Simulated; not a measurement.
# I, PBE: a self-consistent calculation at fixed positions

Program: an electronic-structure code (development build), plane waves with its own PAW datasets. The system is an isolated atom, molecule or cluster in a periodic box.

## Input

Lengths are in Å, energies in eV and positions fractional. Keys for the starting density, mixing and convergence are left out.

```yaml
crystal:
  lattice:
    - [9.62101, 0.0, 0.0]
    - [0.0, 7.381275, 0.0]
    - [0.0, 0.0, 9.330469]
  atoms:
    - { symbol: I, position: [0.17903, 0.438285, 0.8576] }
kpoints:
  mp_grid: { grid: [1, 1, 1], shift: [0.0, 0.0, 0.0] }
magnetization:
  spin_polarized: false
scf:
  occupations: { method: fermi_dirac }
  lower_state_search: "off"
hamiltonian:
  pseudopotentials: { kind: paw }
  xc: pbe
basis:
  ecutwfc: 420
```

## Result

- Free energy: -7511.6596 eV per cell, -7511.6596 eV per atom (its zero depends on the PAW datasets)
- Energy extrapolated to zero smearing: -7511.5244 eV per cell
- Valence electrons: 17
- k-points at the start of the run: 1
- Spin: not polarised

Electrons near each atom are the smooth valence density's integral over a sphere (radii in Å: I 1.40). The spheres may overlap, only waves up to 11 Å⁻¹ are summed, and the values aren't ionic charges.

| Atom | Electrons |
|---|---|
| I 1 | 14.88 |

Long-wave Fourier components of the smooth valence density, as its integral over the cell times exp(-iG·r), in electrons:

| h k l | d, Å | Re | Im |
|---|---|---|---|
| 1 0 0 | 9.621 | 6.89 | -14.4 |
| 0 0 1 | 9.331 | 9.96 | 12.4 |
| 0 1 0 | 7.381 | -14.2 | -5.80 |
| 1 0 1 | 6.698 | 14.6 | -3.42 |
| 1 0 -1 | 6.698 | -6.51 | -13.5 |
| 1 1 0 | 5.856 | -10.7 | 9.74 |
| 1 -1 0 | 5.856 | -0.84 | 14.5 |
| 0 1 1 | 5.789 | -4.11 | -13.8 |
| 0 1 -1 | 5.789 | -12.6 | 7.01 |
| 1 1 1 | 4.960 | -13.5 | -2.15 |
| 1 1 -1 | 4.960 | 0.83 | 13.6 |
| 1 -1 1 | 4.960 | -11.1 | 7.92 |
| 1 -1 -1 | 4.960 | 10.1 | 9.16 |
| 2 0 0 | 4.811 | -8.47 | -10.5 |

This state isn't known to be the ground state.
